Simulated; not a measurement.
# SF, r2SCAN: a self-consistent calculation at fixed positions

Program: an electronic-structure code (development build), plane waves with its own PAW datasets. The system is an isolated atom, molecule or cluster in a periodic box.

## Input

Lengths are in Å, energies in eV and positions fractional. Keys for the starting density, mixing and convergence are left out.

```yaml
crystal:
  lattice:
    - [11.519629, 0.0, 0.0]
    - [0.0, 11.519629, 0.0]
    - [0.0, 0.0, 11.519629]
  atoms:
    - { symbol: S, position: [0.5, 0.5, 0.435420514], spin: 0.5 }
    - { symbol: F, position: [0.5, 0.5, 0.564579486], spin: 0.5 }
kpoints:
  mp_grid: { grid: [1, 1, 1], shift: [0.0, 0.0, 0.0] }
magnetization:
  spin_polarized: true
scf:
  occupations: { method: fermi_dirac }
hamiltonian:
  pseudopotentials: { kind: paw }
  xc: r2scan
basis:
  ecutwfc: 500
```

## Result

- Free energy: -1712.4014 eV per cell, -856.2007 eV per atom (its zero depends on the PAW datasets)
- Energy extrapolated to zero smearing: -1712.3969 eV per cell
- Valence electrons: 13
- k-points at the start of the run: 1 (the crystal's symmetry wasn't imposed)
- Spin: collinear
- Total spin moment of the cell: about 1.0 μB

Electrons near each atom are the smooth valence density's integral over a sphere (radii in Å: S 1.32, F 0.96). The spheres may overlap, only waves up to 11 Å⁻¹ are summed, and the values aren't ionic charges. The spin moments are the program's own, from other spheres that don't overlap.

| Atom | Electrons | Spin moment, μB |
|---|---|---|
| S 1 | 6.20 | 0.17 |
| F 2 | 6.89 | 0.11 |

Long-wave Fourier components of the smooth valence density, as its integral over the cell times exp(-iG·r), in electrons:

| h k l | d, Å | Re | Im |
|---|---|---|---|
| 0 0 1 | 11.520 | -11.5 | 0.47 |
| 0 1 0 | 11.520 | -12.5 | 0.00 |
| 1 0 0 | 11.520 | -12.5 | 0.00 |
| 0 1 1 | 8.146 | 11.1 | -0.57 |
| 0 1 -1 | 8.146 | 11.1 | 0.57 |
| 1 0 1 | 8.146 | 11.1 | -0.57 |
| 1 0 -1 | 8.146 | 11.1 | 0.57 |
| 1 1 0 | 8.146 | 12.1 | 0.00 |
| 1 -1 0 | 8.146 | 11.9 | 0.00 |
| 1 1 1 | 6.651 | -10.7 | 0.62 |
| 1 1 -1 | 6.651 | -10.7 | -0.62 |
| 1 -1 1 | 6.651 | -10.6 | 0.68 |
| 1 -1 -1 | 6.651 | -10.6 | -0.68 |
| 0 0 2 | 5.760 | 7.68 | -1.21 |

This state isn't known to be the ground state.
